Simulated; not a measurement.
# Ce2As2Cd2O2, PBE: a self-consistent calculation at fixed positions

Program: an electronic-structure code (development build), plane waves with its own PAW datasets. The cell is strained, with displaced atoms. It was generated, and needn't be a real material.

## Input

Lengths are in Å, energies in eV and positions fractional. Keys for the starting density, mixing and convergence are left out.

```yaml
crystal:
  lattice:
    - [4.15598, -0.005518, -0.008171]
    - [-0.005518, 4.159684, -0.028159]
    - [-0.017882, -0.061627, 9.034582]
  atoms:
    - { symbol: Ce, position: [0.275263, 0.255257, 0.112234] }
    - { symbol: Ce, position: [0.781809, 0.75867, 0.873453] }
    - { symbol: As, position: [0.241145, 0.217658, 0.682838] }
    - { symbol: As, position: [0.752879, 0.754699, 0.316924] }
    - { symbol: Cd, position: [0.737447, 0.240612, 0.510883] }
    - { symbol: Cd, position: [0.261565, 0.73789, 0.510471] }
    - { symbol: O, position: [0.73835, 0.258368, 0.005794] }
    - { symbol: O, position: [0.258512, 0.734275, 0.997679] }
kpoints:
  mp_grid: { grid: [4, 4, 2], shift: [0.0, 0.5, 0.5] }
magnetization:
  spin_polarized: false
scf:
  occupations: { method: fermi_dirac }
  lower_state_search: "off"
hamiltonian:
  pseudopotentials: { kind: paw }
  xc: pbe
basis:
  ecutwfc: 420
```

## Result

- Free energy: -40515.1089 eV per cell, -5064.3886 eV per atom (its zero depends on the PAW datasets)
- Energy extrapolated to zero smearing: -40514.8351 eV per cell
- Valence electrons: 106
- k-points at the start of the run: 16
- Spin: not polarised

Electrons near each atom are the smooth valence density's integral over a sphere (radii in Å: Ce 1.40, As 1.40, Cd 1.40, O 0.95). The spheres may overlap, only waves up to 11 Å⁻¹ are summed, and the values aren't ionic charges.

| Atom | Electrons |
|---|---|
| Ce 1 | 9.46 |
| Ce 2 | 9.38 |
| As 3 | 14.28 |
| As 4 | 14.12 |
| Cd 5 | 18.97 |
| Cd 6 | 18.97 |
| O 7 | 5.72 |
| O 8 | 5.72 |

Long-wave Fourier components of the smooth valence density, as its integral over the cell times exp(-iG·r), in electrons:

| h k l | d, Å | Re | Im |
|---|---|---|---|
| 0 0 1 | 9.034 | -22.4 | 3.08 |
| 0 0 2 | 4.517 | 27.9 | -4.54 |
| 0 1 0 | 4.159 | 1.87 | 0.20 |
| 1 0 0 | 4.156 | -1.91 | -0.04 |
| 0 1 -1 | 3.798 | -13.6 | -2.69 |
| 1 0 -1 | 3.781 | -11.4 | -2.24 |
| 1 0 1 | 3.770 | 14.3 | 1.38 |
| 0 1 1 | 3.759 | 10.5 | 1.71 |
| 0 1 -2 | 3.081 | 22.8 | -0.16 |
| 1 0 -2 | 3.064 | 20.8 | -2.62 |
| 1 0 2 | 3.052 | -27.3 | 0.79 |
| 0 1 2 | 3.039 | -27.5 | -1.88 |
| 0 0 3 | 3.011 | -3.90 | 4.34 |
| 1 -1 0 | 2.944 | -6.66 | -0.74 |

This state isn't known to be the ground state.
